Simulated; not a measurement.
# Mg2Si2Sb2, PBE: a self-consistent calculation at fixed positions

Program: an electronic-structure code (development build), plane waves with its own PAW datasets. The cell is a known structure type with other elements put in, then strained and with its atoms displaced. It was generated, and needn't be a real material.

## Input

Lengths are in Å, energies in eV and positions fractional. Keys for the starting density, mixing and convergence are left out.

```yaml
crystal:
  lattice:
    - [4.470573, -0.043479, 0.008261]
    - [-0.043479, 4.469169, 0.047974]
    - [0.013564, 0.078771, 7.413022]
  atoms:
    - { symbol: Mg, position: [0.031803, 0.969521, 0.00284] }
    - { symbol: Mg, position: [0.466838, 0.459546, 0.01281] }
    - { symbol: Si, position: [0.539394, 0.008521, 0.627594] }
    - { symbol: Si, position: [0.998762, 0.467114, 0.355147] }
    - { symbol: Sb, position: [0.493108, 0.992031, 0.240121] }
    - { symbol: Sb, position: [0.972098, 0.559768, 0.780056] }
kpoints:
  mp_grid: { grid: [4, 4, 3], shift: [0.0, 0.0, 0.5] }
magnetization:
  spin_polarized: false
scf:
  occupations: { method: fermi_dirac }
  lower_state_search: "off"
hamiltonian:
  pseudopotentials: { kind: paw }
  xc: pbe
basis:
  ecutwfc: 420
```

## Result

- Free energy: -18085.2111 eV per cell, -3014.2019 eV per atom (its zero depends on the PAW datasets)
- Energy extrapolated to zero smearing: -18085.1465 eV per cell
- Valence electrons: 58
- k-points at the start of the run: 26
- Spin: not polarised

Electrons near each atom are the smooth valence density's integral over a sphere (radii in Å: Mg 1.40, Si 1.40, Sb 1.40). The spheres may overlap, only waves up to 11 Å⁻¹ are summed, and the values aren't ionic charges.

| Atom | Electrons |
|---|---|
| Mg 1 | 9.11 |
| Mg 2 | 9.03 |
| Si 3 | 2.70 |
| Si 4 | 2.69 |
| Sb 5 | 13.17 |
| Sb 6 | 13.17 |

Long-wave Fourier components of the smooth valence density, as its integral over the cell times exp(-iG·r), in electrons:

| h k l | d, Å | Re | Im |
|---|---|---|---|
| 0 0 1 | 7.412 | 17.6 | -1.34 |
| 1 0 0 | 4.470 | -0.04 | -1.30 |
| 0 1 0 | 4.468 | 0.93 | 3.74 |
| 0 1 1 | 3.863 | -4.91 | -16.6 |
| 1 0 1 | 3.834 | -1.28 | 15.5 |
| 1 0 -1 | 3.821 | 4.16 | -21.8 |
| 0 1 -1 | 3.791 | 2.39 | 17.7 |
| 0 0 2 | 3.706 | -5.07 | 0.97 |
| 1 -1 0 | 3.191 | -5.59 | -7.52 |
| 1 1 0 | 3.130 | -6.65 | 4.23 |
| 1 -1 -1 | 2.944 | 8.11 | -4.93 |
| 1 -1 1 | 2.918 | 17.0 | -3.31 |
| 1 1 1 | 2.902 | 9.49 | 3.01 |
| 0 1 2 | 2.883 | -2.02 | -8.51 |

This state isn't known to be the ground state.
